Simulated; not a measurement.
# AgBr, a composed functional: a self-consistent calculation at fixed positions

Program: an electronic-structure code (development build), plane waves with its own PAW datasets. The cell matches entry 1509151 of the Crystallography Open Database, at 1.004 times its volume per atom.

## Input

Lengths are in Å, energies in eV and positions fractional. Keys for the starting density, mixing and convergence are left out.

```yaml
crystal:
  lattice:
    - [0.0, 2.873949, 2.873949]
    - [2.873949, 0.0, 2.873949]
    - [2.873949, 2.873949, 0.0]
  atoms:
    - { symbol: Ag, position: [0.0, 0.0, 0.0] }
    - { symbol: Br, position: [0.5, 0.5, 0.5] }
kpoints:
  mp_grid: { grid: [5, 5, 5], shift: [0.0, 0.0, 0.0] }
magnetization:
  spin_polarized: false
scf:
  occupations: { method: fermi_dirac }
  lower_state_search: "off"
hamiltonian:
  pseudopotentials: { kind: paw }
  xc:
    exchange: { pbe: { weight: 1.0, kappa: 1.265, mu: 0.2427 } }
    correlation: lda
basis:
  ecutwfc: 420
```

## Result

- Free energy: -10510.1282 eV per cell, -5255.0641 eV per atom (its zero depends on the PAW datasets)
- Energy extrapolated to zero smearing: -10510.1280 eV per cell
- Valence electrons: 26
- k-points at the start of the run: 10
- Spin: not polarised

Electrons near each atom are the smooth valence density's integral over a sphere (radii in Å: Ag 1.40, Br 1.40). The spheres may overlap, only waves up to 11 Å⁻¹ are summed, and the values aren't ionic charges.

| Atom | Electrons |
|---|---|
| Ag 1 | 17.90 |
| Br 2 | 6.17 |

Long-wave Fourier components of the smooth valence density, as its integral over the cell times exp(-iG·r), in electrons:

| h k l | d, Å | Re | Im |
|---|---|---|---|
| 0 0 1 | 3.319 | 10.1 | 0.00 |
| 0 1 0 | 3.319 | 10.1 | 0.00 |
| 1 0 0 | 3.319 | 10.1 | 0.00 |
| 1 1 1 | 3.319 | 10.1 | 0.00 |
| 0 1 1 | 2.874 | 15.0 | 0.00 |
| 1 0 1 | 2.874 | 15.0 | 0.00 |
| 1 1 0 | 2.874 | 15.0 | 0.00 |
| 0 1 -1 | 2.032 | 9.51 | 0.00 |
| 1 0 -1 | 2.032 | 9.51 | 0.00 |
| 1 1 2 | 2.032 | 9.51 | 0.00 |
| 1 2 1 | 2.032 | 9.51 | 0.00 |
| 1 -1 0 | 2.032 | 9.51 | 0.00 |
| 2 1 1 | 2.032 | 9.51 | 0.00 |
| 0 1 2 | 1.733 | 6.59 | 0.00 |

This state isn't known to be the ground state.
